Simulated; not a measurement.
# Hf2C2O8, r2SCAN: a self-consistent calculation at fixed positions

Program: an electronic-structure code (development build), plane waves with its own PAW datasets. The cell is a known structure type with other elements put in, at an estimated volume, with no exact symmetry. It was generated, and needn't be a real material.

## Input

Lengths are in Å, energies in eV and positions fractional. Keys for the starting density, mixing and convergence are left out.

```yaml
crystal:
  lattice:
    - [-3.15061409, 3.07008742, 2.70570351]
    - [3.25811068, -3.12740963, 2.88736193]
    - [3.17357703, 3.15037256, -2.76888177]
  atoms:
    - { symbol: Hf, position: [0.856362, 0.112199, 0.745355] }
    - { symbol: Hf, position: [0.11695, 0.869412, 0.248059] }
    - { symbol: C, position: [0.371387, 0.628392, 0.749103] }
    - { symbol: C, position: [0.621325, 0.372279, 0.249125] }
    - { symbol: O, position: [0.262235, 0.209469, 0.068606] }
    - { symbol: O, position: [0.178753, 0.623782, 0.930409] }
    - { symbol: O, position: [0.631046, 0.206602, 0.430376] }
    - { symbol: O, position: [0.185418, 0.249189, 0.564744] }
    - { symbol: O, position: [0.736543, 0.813239, 0.939701] }
    - { symbol: O, position: [0.787588, 0.734172, 0.432166] }
    - { symbol: O, position: [0.374881, 0.803054, 0.561663] }
    - { symbol: O, position: [0.799095, 0.348419, 0.056084] }
kpoints:
  mp_grid: { grid: [5, 4, 4], shift: [0.0, 0.0, 0.0] }
magnetization:
  spin_polarized: false
scf:
  occupations: { method: fermi_dirac }
  lower_state_search: "off"
hamiltonian:
  pseudopotentials: { kind: paw }
  xc: r2scan
basis:
  ecutwfc: 500
```

## Result

- Free energy: -36522.3438 eV per cell, -3043.5287 eV per atom (its zero depends on the PAW datasets)
- Energy extrapolated to zero smearing: -36522.3438 eV per cell
- Valence electrons: 108
- k-points at the start of the run: 42
- Spin: not polarised

Electrons near each atom are the smooth valence density's integral over a sphere (radii in Å: Hf 1.40, C 1.06, O 0.95). The spheres may overlap, only waves up to 11 Å⁻¹ are summed, and the values aren't ionic charges.

| Atom | Electrons |
|---|---|
| Hf 1 | 24.83 |
| Hf 2 | 24.58 |
| C 3 | 4.06 |
| C 4 | 4.28 |
| O 5 | 5.89 |
| O 6 | 5.83 |
| O 7 | 5.92 |
| O 8 | 5.78 |
| O 9 | 5.91 |
| O 10 | 5.83 |
| O 11 | 5.92 |
| O 12 | 5.85 |

Long-wave Fourier components of the smooth valence density, as its integral over the cell times exp(-iG·r), in electrons:

| h k l | d, Å | Re | Im |
|---|---|---|---|
| 0 0 1 | 4.487 | -0.23 | -0.18 |
| 1 -1 0 | 4.452 | -0.44 | 1.12 |
| 0 1 0 | 4.299 | 25.4 | 0.72 |
| 0 1 -1 | 4.200 | -23.7 | -1.78 |
| 1 0 -1 | 4.141 | 25.6 | 1.18 |
| 1 0 0 | 4.115 | 23.2 | 2.91 |
| 1 -1 -1 | 3.214 | 45.0 | 1.37 |
| 1 -1 1 | 3.110 | -45.3 | -1.86 |
| 1 1 -1 | 2.795 | 1.03 | 2.56 |
| 1 -2 0 | 2.581 | -9.35 | 0.93 |
| 0 1 1 | 2.575 | 9.67 | 1.05 |
| 1 -2 1 | 2.532 | -12.3 | 0.58 |
| 1 0 -2 | 2.525 | -9.49 | -0.11 |
| 0 1 -2 | 2.511 | -10.3 | -0.02 |

This state isn't known to be the ground state.
